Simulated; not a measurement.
# N2Br2H8, PBE: a self-consistent calculation at fixed positions

Program: an electronic-structure code (development build), plane waves with its own PAW datasets. The cell is a slab in vacuum. It was generated, and needn't be a real material.

## Input

Lengths are in Å, energies in eV and positions fractional. Keys for the starting density, mixing and convergence are left out.

```yaml
crystal:
  lattice:
    - [4.10054, 0.0, 0.0]
    - [-0.023048, 6.013752, 0.0]
    - [0.0, 0.0, 23.27089739]
  atoms:
    - { symbol: "N", position: [0.048918, 0.997677, 0.51808547] }
    - { symbol: "N", position: [0.993708, 0.487762, 0.39395665] }
    - { symbol: Br, position: [0.480453, 0.004378, 0.39424536] }
    - { symbol: Br, position: [0.567888, 0.518348, 0.5162704] }
    - { symbol: H, position: [0.162204, 0.009968, 0.55898448] }
    - { symbol: H, position: [0.156218, 0.357504, 0.39567466] }
    - { symbol: H, position: [0.184946, 0.997833, 0.4832814] }
    - { symbol: H, position: [0.150725, 0.649872, 0.39418663] }
    - { symbol: H, position: [0.891838, 0.50402, 0.60604335] }
    - { symbol: H, position: [0.870891, 0.862206, 0.52317335] }
    - { symbol: H, position: [0.863294, 0.500653, 0.43099803] }
    - { symbol: H, position: [0.835669, 0.160814, 0.51371657] }
kpoints:
  mp_grid: { grid: [5, 3, 1], shift: [0.0, 0.0, 0.0] }
magnetization:
  spin_polarized: false
scf:
  occupations: { method: fermi_dirac }
hamiltonian:
  pseudopotentials: { kind: paw }
  xc: pbe
basis:
  ecutwfc: 420
efield:
  axis: 3
  dipole_correction: true
```

## Result

- Free energy: -6460.8232 eV per cell, -538.4019 eV per atom (its zero depends on the PAW datasets)
- Energy extrapolated to zero smearing: -6460.7174 eV per cell
- Valence electrons: 32
- k-points at the start of the run: 8
- Spin: not polarised

Electrons near each atom are the smooth valence density's integral over a sphere (radii in Å: N 1.02, Br 1.40, H 0.66). The spheres may overlap, only waves up to 11 Å⁻¹ are summed, and the values aren't ionic charges.

| Atom | Electrons |
|---|---|
| N 1 | 5.39 |
| N 2 | 5.23 |
| Br 3 | 5.92 |
| Br 4 | 5.91 |
| H 5 | 0.86 |
| H 6 | 0.93 |
| H 7 | 1.00 |
| H 8 | 0.73 |
| H 9 | 0.44 |
| H 10 | 0.81 |
| H 11 | 0.97 |
| H 12 | 0.55 |

Long-wave Fourier components of the smooth valence density, as its integral over the cell times exp(-iG·r), in electrons:

| h k l | d, Å | Re | Im |
|---|---|---|---|
| 0 0 1 | 23.271 | -28.2 | -6.68 |
| 0 0 2 | 11.635 | 18.6 | 9.59 |
| 0 0 3 | 7.757 | -7.70 | -7.10 |
| 0 1 0 | 6.014 | -0.34 | 0.15 |
| 0 1 1 | 5.822 | -0.29 | -0.26 |
| 0 1 -1 | 5.822 | 0.50 | -0.21 |
| 0 0 4 | 5.818 | 0.01 | 0.52 |
| 0 1 2 | 5.342 | 1.19 | 0.20 |
| 0 1 -2 | 5.342 | -0.08 | 0.69 |
| 0 1 3 | 4.753 | -2.16 | 0.11 |
| 0 1 -3 | 4.753 | -0.84 | -1.43 |
| 0 0 5 | 4.654 | 2.24 | 6.93 |
| 0 1 4 | 4.181 | 2.89 | -0.46 |
| 0 1 -4 | 4.181 | 1.90 | 1.99 |

This state isn't known to be the ground state.
